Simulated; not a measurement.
# NbCl, r2SCAN: a self-consistent calculation at fixed positions

Program: an electronic-structure code (development build), plane waves with its own PAW datasets. The cell is a known structure type with other elements put in, at an estimated volume. It was generated, and needn't be a real material.

## Input

Lengths are in Å, energies in eV and positions fractional. Keys for the starting density, mixing and convergence are left out.

```yaml
crystal:
  lattice:
    - [0.0, 2.765839, 2.765839]
    - [2.765839, 0.0, 2.765839]
    - [2.765839, 2.765839, 0.0]
  atoms:
    - { symbol: Nb, position: [0.0, 0.0, 0.0] }
    - { symbol: Cl, position: [0.5, 0.5, 0.5] }
kpoints:
  mp_grid: { grid: [6, 6, 6], shift: [0.0, 0.0, 0.0] }
magnetization:
  spin_polarized: false
scf:
  occupations: { method: fermi_dirac }
  lower_state_search: "off"
hamiltonian:
  pseudopotentials: { kind: paw }
  xc: r2scan
basis:
  ecutwfc: 500
```

## Result

- Free energy: -5645.5473 eV per cell, -2822.7737 eV per atom (its zero depends on the PAW datasets)
- Energy extrapolated to zero smearing: -5645.4786 eV per cell
- Valence electrons: 20
- k-points at the start of the run: 16
- Spin: not polarised

Electrons near each atom are the smooth valence density's integral over a sphere (radii in Å: Nb 1.40, Cl 1.28). The spheres may overlap, only waves up to 11 Å⁻¹ are summed, and the values aren't ionic charges.

| Atom | Electrons |
|---|---|
| Nb 1 | 11.09 |
| Cl 2 | 6.32 |

Long-wave Fourier components of the smooth valence density, as its integral over the cell times exp(-iG·r), in electrons:

| h k l | d, Å | Re | Im |
|---|---|---|---|
| 0 0 1 | 3.194 | 3.50 | 0.00 |
| 0 1 0 | 3.194 | 3.50 | 0.00 |
| 1 0 0 | 3.194 | 3.50 | 0.00 |
| 1 1 1 | 3.194 | 3.50 | 0.00 |
| 0 1 1 | 2.766 | 9.18 | 0.00 |
| 1 0 1 | 2.766 | 9.18 | 0.00 |
| 1 1 0 | 2.766 | 9.18 | 0.00 |
| 0 1 -1 | 1.956 | 4.92 | 0.00 |
| 1 0 -1 | 1.956 | 4.92 | 0.00 |
| 1 1 2 | 1.956 | 4.92 | 0.00 |
| 1 2 1 | 1.956 | 4.92 | 0.00 |
| 1 -1 0 | 1.956 | 4.92 | 0.00 |
| 2 1 1 | 1.956 | 4.92 | 0.00 |
| 0 1 2 | 1.668 | 1.91 | 0.00 |

This state isn't known to be the ground state.
